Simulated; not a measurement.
# Br8Au8, PBE: a self-consistent calculation at fixed positions

Program: an electronic-structure code (development build), plane waves with its own PAW datasets. The cell is a slab in vacuum. It was generated, and needn't be a real material.

## Input

Lengths are in Å, energies in eV and positions fractional. Keys for the starting density, mixing and convergence are left out.

```yaml
crystal:
  lattice:
    - [4.17863, 0.0, 0.0]
    - [0.14129, 12.421662, 0.0]
    - [0.0, 0.0, 21.50866805]
  atoms:
    - { symbol: Br, position: [0.266838, 0.916512, 0.44504057] }
    - { symbol: Br, position: [0.285597, 0.027209, 0.61366505] }
    - { symbol: Br, position: [0.255255, 0.365556, 0.34501952] }
    - { symbol: Br, position: [0.267004, 0.475069, 0.53010023] }
    - { symbol: Br, position: [0.746404, 0.694293, 0.37983019] }
    - { symbol: Br, position: [0.790631, 0.810076, 0.56652346] }
    - { symbol: Br, position: [0.753137, 0.244546, 0.46556326] }
    - { symbol: Br, position: [0.775528, 0.370219, 0.65498048] }
    - { symbol: Au, position: [0.01684, 0.040257, 0.36081013] }
    - { symbol: Au, position: [0.039503, 0.139289, 0.54668803] }
    - { symbol: Au, position: [0.523489, 0.591161, 0.45511063] }
    - { symbol: Au, position: [0.546665, 0.696924, 0.63680695] }
    - { symbol: Au, position: [0.545335, 0.091555, 0.45518247] }
    - { symbol: Au, position: [0.545228, 0.205761, 0.63824207] }
    - { symbol: Au, position: [0.998996, 0.530058, 0.36733654] }
    - { symbol: Au, position: [0.055769, 0.650466, 0.54617648] }
kpoints:
  mp_grid: { grid: [4, 2, 1], shift: [0.5, 0.0, 0.0] }
magnetization:
  spin_polarized: false
scf:
  occupations: { method: fermi_dirac }
hamiltonian:
  pseudopotentials: { kind: paw }
  xc: pbe
basis:
  ecutwfc: 420
efield:
  axis: 3
  dipole_correction: true
  amplitude: 0.062
```

## Result

- Free energy: -127455.9193 eV per cell, -7965.9950 eV per atom (its zero depends on the PAW datasets)
- Energy extrapolated to zero smearing: -127455.8663 eV per cell
- Valence electrons: 208
- k-points at the start of the run: 4
- Spin: not polarised

Electrons near each atom are the smooth valence density's integral over a sphere (radii in Å: Br 1.40, Au 1.40). The spheres may overlap, only waves up to 11 Å⁻¹ are summed, and the values aren't ionic charges.

| Atom | Electrons |
|---|---|
| Br 1 | 6.09 |
| Br 2 | 6.32 |
| Br 3 | 6.14 |
| Br 4 | 6.23 |
| Br 5 | 6.43 |
| Br 6 | 6.36 |
| Br 7 | 6.56 |
| Br 8 | 6.17 |
| Au 9 | 17.61 |
| Au 10 | 18.00 |
| Au 11 | 18.02 |
| Au 12 | 17.77 |
| Au 13 | 18.14 |
| Au 14 | 17.88 |
| Au 15 | 18.00 |
| Au 16 | 18.01 |

Long-wave Fourier components of the smooth valence density, as its integral over the cell times exp(-iG·r), in electrons:

| h k l | d, Å | Re | Im |
|---|---|---|---|
| 0 0 1 | 21.509 | -165 | 0.64 |
| 0 1 0 | 12.422 | -3.25 | -3.80 |
| 0 1 1 | 10.757 | 2.38 | 3.49 |
| 0 1 -1 | 10.757 | -0.72 | -2.31 |
| 0 0 2 | 10.754 | 68.3 | -0.78 |
| 0 1 2 | 8.130 | 2.43 | 0.81 |
| 0 1 -2 | 8.130 | 4.68 | 9.07 |
| 0 0 3 | 7.170 | 17.4 | 0.37 |
| 0 2 0 | 6.211 | 6.79 | -80.3 |
| 0 1 3 | 6.210 | -6.25 | -2.72 |
| 0 1 -3 | 6.210 | -3.14 | -8.17 |
| 0 2 1 | 5.967 | -3.36 | 26.7 |
| 0 2 -1 | 5.967 | -9.32 | 113 |
| 0 2 2 | 5.378 | 1.01 | 14.0 |

This state isn't known to be the ground state.
